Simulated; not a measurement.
# Pb2PrBrO4, r2SCAN: a self-consistent calculation at fixed positions

Program: an electronic-structure code (development build), plane waves with its own PAW datasets. The cell is a slab in vacuum. It was generated, and needn't be a real material.

## Input

Lengths are in Å, energies in eV and positions fractional. Keys for the starting density, mixing and convergence are left out.

```yaml
crystal:
  lattice:
    - [3.963074, 0.0, 0.0]
    - [-0.02837, -3.913801, 0.0]
    - [0.0, 0.0, 19.33215]
  atoms:
    - { symbol: Pb, position: [0.516853, 0.484694, 0.055216] }
    - { symbol: Pb, position: [0.560276, 0.486203, 0.316361] }
    - { symbol: Pr, position: [0.044108, 0.994937, 0.185618] }
    - { symbol: Br, position: [0.113037, 0.975325, 0.426994] }
    - { symbol: O, position: [0.030359, 0.498191, 0.112278] }
    - { symbol: O, position: [0.527195, 0.989399, 0.109496] }
    - { symbol: O, position: [0.055387, 0.494096, 0.263089] }
    - { symbol: O, position: [0.574808, 0.996413, 0.264021] }
kpoints:
  mp_grid: { grid: [5, 5, 1], shift: [0.0, 0.5, 0.0] }
magnetization:
  spin_polarized: false
scf:
  occupations: { method: fermi_dirac, width: 0.0303 }
  lower_state_search: standard
hamiltonian:
  pseudopotentials: { kind: paw }
  xc: r2scan
basis:
  ecutwfc: 500
```

## Result

- Free energy: -35860.5635 eV per cell, -4482.5704 eV per atom (its zero depends on the PAW datasets)
- Energy extrapolated to zero smearing: -35860.5430 eV per cell
- Valence electrons: 72
- k-points at the start of the run: 13
- Spin: not polarised

Electrons near each atom are the smooth valence density's integral over a sphere (radii in Å: Pb 1.40, Pr 1.40, Br 1.40, O 0.95). The spheres may overlap, only waves up to 11 Å⁻¹ are summed, and the values aren't ionic charges.

| Atom | Electrons |
|---|---|
| Pb 1 | 12.05 |
| Pb 2 | 11.97 |
| Pr 3 | 10.29 |
| Br 4 | 5.93 |
| O 5 | 5.69 |
| O 6 | 5.70 |
| O 7 | 5.67 |
| O 8 | 5.68 |

Long-wave Fourier components of the smooth valence density, as its integral over the cell times exp(-iG·r), in electrons:

| h k l | d, Å | Re | Im |
|---|---|---|---|
| 0 0 1 | 19.332 | 14.2 | -51.4 |
| 0 0 2 | 9.666 | -12.3 | -11.7 |
| 0 0 3 | 6.444 | 3.54 | -7.54 |
| 0 0 4 | 4.833 | -0.79 | -14.6 |
| 1 0 0 | 3.963 | -7.27 | 0.07 |
| 0 1 0 | 3.914 | -6.86 | -0.59 |
| 1 0 1 | 3.882 | -4.45 | 3.63 |
| 1 0 -1 | 3.882 | -6.13 | -1.52 |
| 0 0 5 | 3.866 | -13.9 | -10.3 |
| 0 1 1 | 3.836 | -6.07 | 2.08 |
| 0 1 -1 | 3.836 | -5.25 | -3.61 |
| 1 0 2 | 3.667 | -6.19 | -5.27 |
| 1 0 -2 | 3.667 | -3.34 | 0.92 |
| 0 1 2 | 3.628 | -3.39 | -2.68 |

This state isn't known to be the ground state.
